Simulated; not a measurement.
# K4Cu4O8, PBE +U: a self-consistent calculation at fixed positions

Program: an electronic-structure code (development build), plane waves with its own PAW datasets. The cell matches entry 1527505 of the Crystallography Open Database, at 1.016 times its volume per atom.

## Input

Lengths are in Å, energies in eV and positions fractional. Keys for the starting density, mixing and convergence are left out.

```yaml
crystal:
  lattice:
    - [2.19679314, 5.90670924, 0.0]
    - [2.19679314, -5.90670924, 0.0]
    - [0.0, 0.0, -10.89850691]
  atoms:
    - { symbol: K, position: [0.3, 0.7, 0.375] }
    - { symbol: K, position: [0.3, 0.7, 0.875] }
    - { symbol: K, position: [0.7, 0.3, 0.125] }
    - { symbol: K, position: [0.7, 0.3, 0.625] }
    - { symbol: Cu, position: [0.0, 0.0, 0.375] }
    - { symbol: Cu, position: [0.0, 0.0, 0.875] }
    - { symbol: Cu, position: [0.0, 0.0, 0.125] }
    - { symbol: Cu, position: [0.0, 0.0, 0.625] }
    - { symbol: O, position: [0.106, 0.894, 0.0] }
    - { symbol: O, position: [0.106, 0.894, 0.5] }
    - { symbol: O, position: [0.894, 0.106, 0.25] }
    - { symbol: O, position: [0.894, 0.106, 0.75] }
    - { symbol: O, position: [0.894, 0.106, 0.0] }
    - { symbol: O, position: [0.894, 0.106, 0.5] }
    - { symbol: O, position: [0.106, 0.894, 0.25] }
    - { symbol: O, position: [0.106, 0.894, 0.75] }
kpoints:
  mp_grid: { grid: [5, 5, 2], shift: [0.5, 0.5, 0.0] }
magnetization:
  spin_polarized: true
scf:
  occupations: { method: fermi_dirac }
hamiltonian:
  pseudopotentials: { kind: paw }
  xc: pbe
  hubbard:
    projectors: all-electron-ortho-atomic
    sites: [{ species: Cu, l: d, u_eff: 3.44 }]
basis:
  ecutwfc: 420
```

## Result

- Free energy: -37184.1205 eV per cell, -2324.0075 eV per atom (its zero depends on the PAW datasets)
- Energy extrapolated to zero smearing: -37184.1171 eV per cell
- Valence electrons: 160
- k-points at the start of the run: 18
- Spin: collinear, with every site's spin moment under 0.01 μB

Electrons near each atom are the smooth valence density's integral over a sphere (radii in Å: K 1.40, Cu 1.40, O 0.95). The spheres may overlap, only waves up to 11 Å⁻¹ are summed, and the values aren't ionic charges.

| Atom | Electrons |
|---|---|
| K 1 | 7.87 |
| K 2 | 7.87 |
| K 3 | 7.87 |
| K 4 | 7.87 |
| Cu 5 | 19.70 |
| Cu 6 | 19.70 |
| Cu 7 | 19.70 |
| Cu 8 | 19.70 |
| O 9 | 5.60 |
| O 10 | 5.60 |
| O 11 | 5.60 |
| O 12 | 5.60 |
| O 13 | 5.60 |
| O 14 | 5.60 |
| O 15 | 5.60 |
| O 16 | 5.60 |

Long-wave Fourier components of the smooth valence density, as its integral over the cell times exp(-iG·r), in electrons:

| h k l | d, Å | Re | Im |
|---|---|---|---|
| 1 -1 0 | 5.907 | 56.3 | 0.00 |
| 0 1 0 | 4.118 | 89.4 | 0.00 |
| 1 0 0 | 4.118 | 89.4 | 0.00 |
| 1 -1 2 | 4.005 | -14.7 | 0.00 |
| 1 -1 -2 | 4.005 | 14.7 | 0.00 |
| 0 1 2 | 3.285 | -20.9 | 0.00 |
| 0 1 -2 | 3.285 | 20.9 | 0.00 |
| 1 0 2 | 3.285 | 20.9 | 0.00 |
| 1 0 -2 | 3.285 | -20.9 | 0.00 |
| 2 -2 0 | 2.953 | 31.3 | 0.00 |
| 1 -2 0 | 2.932 | 58.2 | 0.00 |
| 2 -1 0 | 2.932 | 58.2 | 0.00 |
| 0 0 4 | 2.725 | -39.7 | 0.00 |
| 2 -2 2 | 2.596 | 16.7 | 0.00 |

This state isn't known to be the ground state.
